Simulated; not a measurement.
# Tm2As4Cu2, PBE: a self-consistent calculation at fixed positions

Program: an electronic-structure code (development build), plane waves with its own PAW datasets. The cell is strained, with displaced atoms. It was generated, and needn't be a real material.

## Input

Lengths are in Å, energies in eV and positions fractional. Keys for the starting density, mixing and convergence are left out.

```yaml
crystal:
  lattice:
    - [3.867275, -0.008383, -0.028251]
    - [-0.008383, 3.82658, -0.080881]
    - [-0.071676, -0.205203, 9.698236]
  atoms:
    - { symbol: Tm, position: [0.224767, 0.262354, 0.217618] }
    - { symbol: Tm, position: [0.702506, 0.6939, 0.725219] }
    - { symbol: As, position: [0.822299, 0.234557, 0.990568] }
    - { symbol: As, position: [0.332807, 0.645183, 0.994918] }
    - { symbol: As, position: [0.760882, 0.754592, 0.339356] }
    - { symbol: As, position: [0.29369, 0.229088, 0.693646] }
    - { symbol: Cu, position: [0.713383, 0.293338, 0.489979] }
    - { symbol: Cu, position: [0.146645, 0.7545, 0.461668] }
kpoints:
  mp_grid: { grid: [5, 5, 2], shift: [0.0, 0.0, 0.5] }
magnetization:
  spin_polarized: false
scf:
  occupations: { method: fermi_dirac }
  lower_state_search: "off"
hamiltonian:
  pseudopotentials: { kind: paw }
  xc: pbe
basis:
  ecutwfc: 420
```

## Result

- Free energy: -58499.4375 eV per cell, -7312.4297 eV per atom (its zero depends on the PAW datasets)
- Energy extrapolated to zero smearing: -58499.1021 eV per cell
- Valence electrons: 144
- k-points at the start of the run: 25
- Spin: not polarised

Electrons near each atom are the smooth valence density's integral over a sphere (radii in Å: Tm 1.40, As 1.40, Cu 1.40). The spheres may overlap, only waves up to 11 Å⁻¹ are summed, and the values aren't ionic charges.

| Atom | Electrons |
|---|---|
| Tm 1 | 21.03 |
| Tm 2 | 21.20 |
| As 3 | 14.17 |
| As 4 | 14.16 |
| As 5 | 15.00 |
| As 6 | 14.31 |
| Cu 7 | 18.76 |
| Cu 8 | 19.29 |

Long-wave Fourier components of the smooth valence density, as its integral over the cell times exp(-iG·r), in electrons:

| h k l | d, Å | Re | Im |
|---|---|---|---|
| 0 0 1 | 9.691 | -19.3 | -2.73 |
| 0 0 2 | 4.846 | 5.54 | 1.78 |
| 1 0 0 | 3.867 | 0.56 | 3.05 |
| 0 1 0 | 3.824 | -15.5 | -2.72 |
| 1 0 -1 | 3.610 | 11.5 | 2.18 |
| 0 1 -1 | 3.610 | 7.90 | -7.07 |
| 1 0 1 | 3.573 | -20.1 | -24.2 |
| 0 1 1 | 3.507 | -11.7 | -13.8 |
| 0 0 3 | 3.230 | 12.5 | -17.6 |
| 0 1 -2 | 3.066 | 18.3 | -0.52 |
| 1 0 -2 | 3.045 | 21.9 | 0.33 |
| 1 0 2 | 3.001 | -5.95 | 13.8 |
| 0 1 2 | 2.942 | -24.8 | 1.55 |
| 1 -1 0 | 2.726 | 12.7 | -3.15 |

This state isn't known to be the ground state.
